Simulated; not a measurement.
# Ba2Ti2O6, PBE +U: a self-consistent calculation at fixed positions

Program: an electronic-structure code (development build), plane waves with its own PAW datasets. The cell matches entry 9014230 of the Crystallography Open Database, at 1.031 times its volume per atom.

## Input

Lengths are in Å, energies in eV and positions fractional. Keys for the starting density, mixing and convergence are left out.

```yaml
crystal:
  lattice:
    - [8.08844797, 0.0, 0.0]
    - [0.01129344, 4.04420378, 0.0]
    - [0.01129344, 0.01126314, 4.04419368]
  atoms:
    - { symbol: Ba, position: [0.0, 0.0, 0.0] }
    - { symbol: Ba, position: [0.5, 0.0, 0.0] }
    - { symbol: Ti, position: [0.244, 0.488, 0.488] }
    - { symbol: Ti, position: [0.744, 0.488, 0.488] }
    - { symbol: O, position: [0.2558, 0.5116, 0.0195] }
    - { symbol: O, position: [0.7558, 0.5116, 0.0195] }
    - { symbol: O, position: [0.00975, 0.5116, 0.5116] }
    - { symbol: O, position: [0.50975, 0.5116, 0.5116] }
    - { symbol: O, position: [0.2558, 0.0195, 0.5116] }
    - { symbol: O, position: [0.7558, 0.0195, 0.5116] }
kpoints:
  mp_grid: { grid: [3, 5, 5], shift: [0.5, 0.0, 0.0] }
magnetization:
  spin_polarized: true
scf:
  occupations: { method: fermi_dirac, width: 0.0299 }
hamiltonian:
  pseudopotentials: { kind: paw }
  xc: pbe
  hubbard:
    projectors: all-electron-ortho-atomic
    sites: [{ species: Ti, l: d, u: 5.69, j: 0.85 }]
basis:
  ecutwfc: 420
```

## Result

- Free energy: -20310.8457 eV per cell, -2031.0846 eV per atom (its zero depends on the PAW datasets)
- Energy extrapolated to zero smearing: -20310.8457 eV per cell
- Valence electrons: 80
- k-points at the start of the run: 24
- Spin: collinear, with every site's spin moment under 0.01 μB

Electrons near each atom are the smooth valence density's integral over a sphere (radii in Å: Ba 1.40, Ti 1.40, O 0.95). The spheres may overlap, only waves up to 11 Å⁻¹ are summed, and the values aren't ionic charges.

| Atom | Electrons |
|---|---|
| Ba 1 | 7.43 |
| Ba 2 | 7.43 |
| Ti 3 | 11.63 |
| Ti 4 | 11.63 |
| O 5 | 5.72 |
| O 6 | 5.72 |
| O 7 | 5.72 |
| O 8 | 5.72 |
| O 9 | 5.72 |
| O 10 | 5.72 |

Long-wave Fourier components of the smooth valence density, as its integral over the cell times exp(-iG·r), in electrons:

| h k l | d, Å | Re | Im |
|---|---|---|---|
| 2 0 0 | 4.044 | -16.9 | -1.09 |
| 0 0 1 | 4.044 | -16.9 | -1.09 |
| 0 1 0 | 4.044 | -16.9 | -1.09 |
| 2 0 1 | 2.864 | 11.2 | 4.30 |
| 2 1 0 | 2.864 | 11.2 | 4.30 |
| 0 1 1 | 2.864 | 11.2 | 4.30 |
| 2 0 -1 | 2.856 | 11.1 | 0.00 |
| 2 -1 0 | 2.856 | 11.1 | 0.00 |
| 0 1 -1 | 2.856 | 11.1 | 0.00 |
| 2 1 1 | 2.341 | 14.0 | -8.58 |
| 2 -1 -1 | 2.333 | 14.4 | 2.87 |
| 2 1 -1 | 2.333 | 14.4 | -2.87 |
| 2 -1 1 | 2.333 | 14.4 | -2.87 |
| 4 0 0 | 2.022 | 29.7 | -1.90 |

This state isn't known to be the ground state.
